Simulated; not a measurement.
# B2Ru3Er, PBE: a self-consistent calculation at fixed positions

Program: an electronic-structure code (development build), plane waves with its own PAW datasets. The cell is strained, with displaced atoms. It was generated, and needn't be a real material.

## Input

Lengths are in Å, energies in eV and positions fractional. Keys for the starting density, mixing and convergence are left out.

```yaml
crystal:
  lattice:
    - [2.50578, 4.46737, 0.041521]
    - [-2.714221, 4.587714, 0.026869]
    - [0.008086, 0.02179, 2.931884]
  atoms:
    - { symbol: B, position: [0.339075, 0.322614, 0.987002] }
    - { symbol: B, position: [0.655012, 0.665262, 0.991945] }
    - { symbol: Ru, position: [0.50703, 0.497976, 0.492003], spin: 2.0 }
    - { symbol: Ru, position: [0.519433, 0.992113, 0.505954], spin: 2.0 }
    - { symbol: Ru, position: [0.995495, 0.503785, 0.487132], spin: 2.0 }
    - { symbol: Er, position: [0.99198, 0.006996, 0.012576], spin: 3.0 }
kpoints:
  mp_grid: { grid: [4, 4, 6], shift: [0.0, 0.0, 0.0] }
magnetization:
  spin_polarized: true
scf:
  occupations: { method: tetrahedron }
hamiltonian:
  pseudopotentials: { kind: paw }
  xc: pbe
basis:
  ecutwfc: 420
```

## Result

- Free energy: -30036.3060 eV per cell, -5006.0510 eV per atom (its zero depends on the PAW datasets)
- Valence electrons: 76
- k-points at the start of the run: 52
- Spin: collinear
- Total spin moment of the cell: about 2.7 μB

Electrons near each atom are the smooth valence density's integral over a sphere (radii in Å: B 1.15, Ru 1.40, Er 1.40). The spheres may overlap, only waves up to 11 Å⁻¹ are summed, and the values aren't ionic charges. The spin moments are the program's own, from other spheres that don't overlap.

| Atom | Electrons | Spin moment, μB |
|---|---|---|
| B 1 | 3.47 | 0.00 |
| B 2 | 3.64 | 0.00 |
| Ru 3 | 15.98 | 0.00 |
| Ru 4 | 15.93 | 0.01 |
| Ru 5 | 15.95 | -0.01 |
| Er 6 | 20.22 | 2.71 |

Long-wave Fourier components of the smooth valence density, as its integral over the cell times exp(-iG·r), in electrons:

| h k l | d, Å | Re | Im |
|---|---|---|---|
| 0 1 0 | 4.612 | 3.12 | -0.09 |
| 1 1 0 | 4.524 | 3.17 | 0.46 |
| 1 0 0 | 4.431 | 2.94 | 3.31 |
| 0 0 1 | 2.932 | -11.4 | -1.83 |
| 1 2 0 | 2.664 | 6.82 | -0.07 |
| 1 -1 0 | 2.608 | 6.77 | 1.72 |
| 2 1 0 | 2.560 | 6.46 | -0.31 |
| 1 1 1 | 2.477 | 19.3 | -1.39 |
| 0 1 1 | 2.477 | 19.4 | -0.77 |
| 0 1 -1 | 2.471 | 19.4 | -1.33 |
| 1 0 1 | 2.459 | 19.2 | -2.52 |
| 1 1 -1 | 2.443 | 19.2 | 0.84 |
| 1 0 -1 | 2.431 | 18.8 | 0.68 |
| 0 2 0 | 2.306 | 32.2 | -0.56 |

This state isn't known to be the ground state. An open f shell has many self-consistent states, and a run often ends in a higher one.
